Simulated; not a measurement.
# ITaO4Bi2, a composed functional: a self-consistent calculation at fixed positions

Program: an electronic-structure code (development build), plane waves with its own PAW datasets. The cell is a known structure type with other elements put in, at an estimated volume. It was generated, and needn't be a real material.

## Input

Lengths are in Å, energies in eV and positions fractional. Keys for the starting density, mixing and convergence are left out.

```yaml
crystal:
  lattice:
    - [3.82361, 0.0, 0.0]
    - [0.0, 3.82361, 0.0]
    - [0.0, 0.0, 9.407388]
  atoms:
    - { symbol: I, position: [0.0, 0.0, 0.5] }
    - { symbol: Ta, position: [0.0, 0.0, 0.0] }
    - { symbol: O, position: [0.5, 0.0, 0.862] }
    - { symbol: O, position: [0.0, 0.5, 0.862] }
    - { symbol: O, position: [0.5, 0.0, 0.138] }
    - { symbol: O, position: [0.0, 0.5, 0.138] }
    - { symbol: Bi, position: [0.5, 0.5, 0.7423] }
    - { symbol: Bi, position: [0.5, 0.5, 0.2577] }
kpoints:
  mp_grid: { grid: [5, 5, 2], shift: [0.0, 0.0, 0.0] }
magnetization:
  spin_polarized: false
scf:
  occupations: { method: fermi_dirac }
  lower_state_search: "off"
hamiltonian:
  pseudopotentials: { kind: paw }
  xc: { exchange: rpbe, correlation: pbe }
basis:
  ecutwfc: 420
```

## Result

- Free energy: -44567.1135 eV per cell, -5570.8892 eV per atom (its zero depends on the PAW datasets)
- Energy extrapolated to zero smearing: -44566.9995 eV per cell
- Valence electrons: 84
- k-points at the start of the run: 12
- Spin: not polarised

Electrons near each atom are the smooth valence density's integral over a sphere (radii in Å: I 1.40, Ta 1.40, O 0.95, Bi 1.40). The spheres may overlap, only waves up to 11 Å⁻¹ are summed, and the values aren't ionic charges.

| Atom | Electrons |
|---|---|
| I 1 | 15.15 |
| Ta 2 | 10.91 |
| O 3 | 5.70 |
| O 4 | 5.70 |
| O 5 | 5.70 |
| O 6 | 5.70 |
| Bi 7 | 12.82 |
| Bi 8 | 12.82 |

Long-wave Fourier components of the smooth valence density, as its integral over the cell times exp(-iG·r), in electrons:

| h k l | d, Å | Re | Im |
|---|---|---|---|
| 0 0 1 | 9.407 | 9.68 | 0.00 |
| 0 0 2 | 4.704 | -2.51 | 0.00 |
| 0 1 0 | 3.824 | 0.86 | 0.00 |
| 1 0 0 | 3.824 | 0.86 | 0.00 |
| 0 1 1 | 3.542 | -2.90 | 0.00 |
| 0 1 -1 | 3.542 | -2.90 | 0.00 |
| 1 0 1 | 3.542 | -2.90 | 0.00 |
| 1 0 -1 | 3.542 | -2.90 | 0.00 |
| 0 0 3 | 3.136 | -17.0 | 0.00 |
| 0 1 2 | 2.967 | 31.9 | 0.00 |
| 0 1 -2 | 2.967 | 31.9 | 0.00 |
| 1 0 2 | 2.967 | 31.9 | 0.00 |
| 1 0 -2 | 2.967 | 31.9 | 0.00 |
| 1 1 0 | 2.704 | 12.2 | 0.00 |

This state isn't known to be the ground state.
